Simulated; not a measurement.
# Sc10Pb6, r2SCAN: a self-consistent calculation at fixed positions

Program: an electronic-structure code (development build), plane waves with its own PAW datasets. The cell is disordered. It was generated, and needn't be a real material.

## Input

Lengths are in Å, energies in eV and positions fractional. Keys for the starting density, mixing and convergence are left out.

```yaml
crystal:
  lattice:
    - [7.861351, -0.167809, 0.75975]
    - [-1.557244, 7.656187, -0.512728]
    - [0.699598, 0.739603, 6.876436]
  atoms:
    - { symbol: Sc, position: [0.02913, 0.68483, 0.916746] }
    - { symbol: Sc, position: [0.103397, 0.688719, 0.465902] }
    - { symbol: Sc, position: [0.369302, 0.558869, 0.897791] }
    - { symbol: Sc, position: [0.978122, 0.967449, 0.2788] }
    - { symbol: Pb, position: [0.723453, 0.134534, 0.492293] }
    - { symbol: Pb, position: [0.943968, 0.016165, 0.881417] }
    - { symbol: Pb, position: [0.311308, 0.869082, 0.104726] }
    - { symbol: Pb, position: [0.740869, 0.472461, 0.541192] }
    - { symbol: Pb, position: [0.733533, 0.429119, 0.148837] }
    - { symbol: Pb, position: [0.256939, 0.186495, 0.980411] }
    - { symbol: Sc, position: [0.022954, 0.35036, 0.696963] }
    - { symbol: Sc, position: [0.642948, 0.772141, 0.134193] }
    - { symbol: Sc, position: [0.368173, 0.929319, 0.66834] }
    - { symbol: Sc, position: [0.707794, 0.800591, 0.67726] }
    - { symbol: Sc, position: [0.618364, 0.137527, 0.919076] }
    - { symbol: Sc, position: [0.398967, 0.488826, 0.44402] }
kpoints:
  mp_grid: { grid: [3, 3, 3], shift: [0.5, 0.0, 0.0] }
magnetization:
  spin_polarized: false
scf:
  occupations: { method: fermi_dirac }
  lower_state_search: "off"
hamiltonian:
  pseudopotentials: { kind: paw }
  xc: r2scan
basis:
  ecutwfc: 500
```

## Result

- Free energy: -92927.3654 eV per cell, -5807.9603 eV per atom (its zero depends on the PAW datasets)
- Energy extrapolated to zero smearing: -92927.0657 eV per cell
- Valence electrons: 194
- k-points at the start of the run: 14
- Spin: not polarised

Electrons near each atom are the smooth valence density's integral over a sphere (radii in Å: Sc 1.40, Pb 1.40). The spheres may overlap, only waves up to 11 Å⁻¹ are summed, and the values aren't ionic charges.

| Atom | Electrons |
|---|---|
| Sc 1 | 9.60 |
| Sc 2 | 9.58 |
| Sc 3 | 9.49 |
| Sc 4 | 9.58 |
| Pb 5 | 12.37 |
| Pb 6 | 12.47 |
| Pb 7 | 12.44 |
| Pb 8 | 12.39 |
| Pb 9 | 12.26 |
| Pb 10 | 12.34 |
| Sc 11 | 9.55 |
| Sc 12 | 9.55 |
| Sc 13 | 9.50 |
| Sc 14 | 9.61 |
| Sc 15 | 9.60 |
| Sc 16 | 9.40 |

Long-wave Fourier components of the smooth valence density, as its integral over the cell times exp(-iG·r), in electrons:

| h k l | d, Å | Re | Im |
|---|---|---|---|
| 0 1 0 | 7.613 | 7.42 | 10.6 |
| 1 0 0 | 7.538 | 2.20 | 13.3 |
| 0 0 1 | 6.806 | 12.6 | 14.5 |
| 1 -1 0 | 6.116 | -5.83 | -4.43 |
| 1 0 1 | 5.653 | 1.85 | -13.5 |
| 0 1 1 | 5.248 | 24.7 | 4.49 |
| 0 1 -1 | 4.916 | 12.0 | -1.90 |
| 1 -1 1 | 4.825 | -1.97 | -10.8 |
| 1 1 0 | 4.823 | 18.1 | -2.97 |
| 1 0 -1 | 4.608 | -4.94 | -22.4 |
| 1 -1 -1 | 4.316 | 26.1 | 0.75 |
| 1 1 1 | 4.298 | -13.1 | -23.0 |
| 0 2 0 | 3.806 | 12.6 | 2.18 |
| 1 -2 0 | 3.770 | -0.79 | 7.01 |

This state isn't known to be the ground state.
